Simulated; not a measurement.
# AgO3, a composed functional: a self-consistent calculation at fixed positions

Program: an electronic-structure code (development build), plane waves with its own PAW datasets. The system is an isolated atom, molecule or cluster in a periodic box.

## Input

Lengths are in Å, energies in eV and positions fractional. Keys for the starting density, mixing and convergence are left out.

```yaml
crystal:
  lattice:
    - [10.317823, 0.0, 0.0]
    - [0.0, 10.317823, 0.0]
    - [0.0, 0.0, 10.317823]
  atoms:
    - { symbol: Ag, position: [0.5, 0.5, 0.5], spin: 1.0 }
    - { symbol: O, position: [0.657172113, 0.5, 0.564568946], spin: 0.0 }
    - { symbol: O, position: [0.421413944, 0.636115042, 0.564568946], spin: 0.0 }
    - { symbol: O, position: [0.421413944, 0.363884958, 0.564568946], spin: 0.0 }
kpoints:
  mp_grid: { grid: [1, 1, 1], shift: [0.0, 0.0, 0.0] }
magnetization:
  spin_polarized: true
scf:
  occupations: { method: gaussian, width: 0.194 }
hamiltonian:
  pseudopotentials: { kind: paw }
  xc: { exchange: slater, correlation: pbe }
basis:
  ecutwfc: 420
```

## Result

- Free energy: -9030.7242 eV per cell, -2257.6810 eV per atom (its zero depends on the PAW datasets)
- Energy extrapolated to zero smearing: -9030.6694 eV per cell
- Valence electrons: 37
- k-points at the start of the run: 1
- Spin: collinear
- Total spin moment of the cell: about 1.0 μB

Electrons near each atom are the smooth valence density's integral over a sphere (radii in Å: Ag 1.40, O 0.95). The spheres may overlap, only waves up to 11 Å⁻¹ are summed, and the values aren't ionic charges. The spin moments are the program's own, from other spheres that don't overlap.

| Atom | Electrons | Spin moment, μB |
|---|---|---|
| Ag 1 | 19.36 | 0.10 |
| O 2 | 5.43 | 0.24 |
| O 3 | 5.43 | 0.24 |
| O 4 | 5.43 | 0.24 |

Long-wave Fourier components of the smooth valence density, as its integral over the cell times exp(-iG·r), in electrons:

| h k l | d, Å | Re | Im |
|---|---|---|---|
| 0 0 1 | 10.318 | -34.2 | 7.13 |
| 0 1 0 | 10.318 | -31.6 | 0.00 |
| 1 0 0 | 10.318 | -31.6 | -0.68 |
| 0 1 1 | 7.296 | 29.4 | -5.34 |
| 0 1 -1 | 7.296 | 29.4 | 5.34 |
| 1 0 1 | 7.296 | 29.6 | -4.74 |
| 1 0 -1 | 7.296 | 29.1 | 5.94 |
| 1 1 0 | 7.296 | 26.9 | -1.23 |
| 1 -1 0 | 7.296 | 26.9 | -1.23 |
| 1 1 1 | 5.957 | -24.8 | 4.93 |
| 1 1 -1 | 5.957 | -25.7 | -2.74 |
| 1 -1 1 | 5.957 | -24.8 | 4.93 |
| 1 -1 -1 | 5.957 | -25.7 | -2.74 |
| 0 0 2 | 5.159 | 27.1 | -11.9 |

This state isn't known to be the ground state.
